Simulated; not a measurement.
# SeH, PBE: a self-consistent calculation at fixed positions

Program: an electronic-structure code (development build), plane waves with its own PAW datasets. The cell is a known structure type with other elements put in, at an estimated volume. It was generated, and needn't be a real material.

## Input

Lengths are in Å, energies in eV and positions fractional. Keys for the starting density, mixing and convergence are left out.

```yaml
crystal:
  lattice:
    - [0.0, 2.433724, 2.433724]
    - [2.433724, 0.0, 2.433724]
    - [2.433724, 2.433724, 0.0]
  atoms:
    - { symbol: Se, position: [0.5, 0.5, 0.5] }
    - { symbol: H, position: [0.0, 0.0, 0.0] }
kpoints:
  mp_grid: { grid: [6, 6, 6], shift: [0.0, 0.0, 0.0] }
magnetization:
  spin_polarized: false
scf:
  occupations: { method: fermi_dirac }
  lower_state_search: "off"
hamiltonian:
  pseudopotentials: { kind: paw }
  xc: pbe
basis:
  ecutwfc: 420
```

## Result

- Free energy: -5482.7852 eV per cell, -2741.3926 eV per atom (its zero depends on the PAW datasets)
- Energy extrapolated to zero smearing: -5482.7590 eV per cell
- Valence electrons: 17
- k-points at the start of the run: 16
- Spin: not polarised

Electrons near each atom are the smooth valence density's integral over a sphere (radii in Å: Se 1.40, H 0.66). The spheres may overlap, only waves up to 11 Å⁻¹ are summed, and the values aren't ionic charges.

| Atom | Electrons |
|---|---|
| Se 1 | 14.57 |
| H 2 | 0.43 |

Long-wave Fourier components of the smooth valence density, as its integral over the cell times exp(-iG·r), in electrons:

| h k l | d, Å | Re | Im |
|---|---|---|---|
| 0 0 1 | 2.810 | -9.78 | 0.00 |
| 0 1 0 | 2.810 | -9.78 | 0.00 |
| 1 0 0 | 2.810 | -9.78 | 0.00 |
| 1 1 1 | 2.810 | -9.78 | 0.00 |
| 0 1 1 | 2.434 | 9.69 | 0.00 |
| 1 0 1 | 2.434 | 9.69 | 0.00 |
| 1 1 0 | 2.434 | 9.69 | 0.00 |
| 0 1 -1 | 1.721 | 6.87 | 0.00 |
| 1 0 -1 | 1.721 | 6.87 | 0.00 |
| 1 1 2 | 1.721 | 6.87 | 0.00 |
| 1 2 1 | 1.721 | 6.87 | 0.00 |
| 1 -1 0 | 1.721 | 6.87 | 0.00 |
| 2 1 1 | 1.721 | 6.87 | 0.00 |
| 0 1 2 | 1.468 | -5.37 | 0.00 |

This state isn't known to be the ground state.
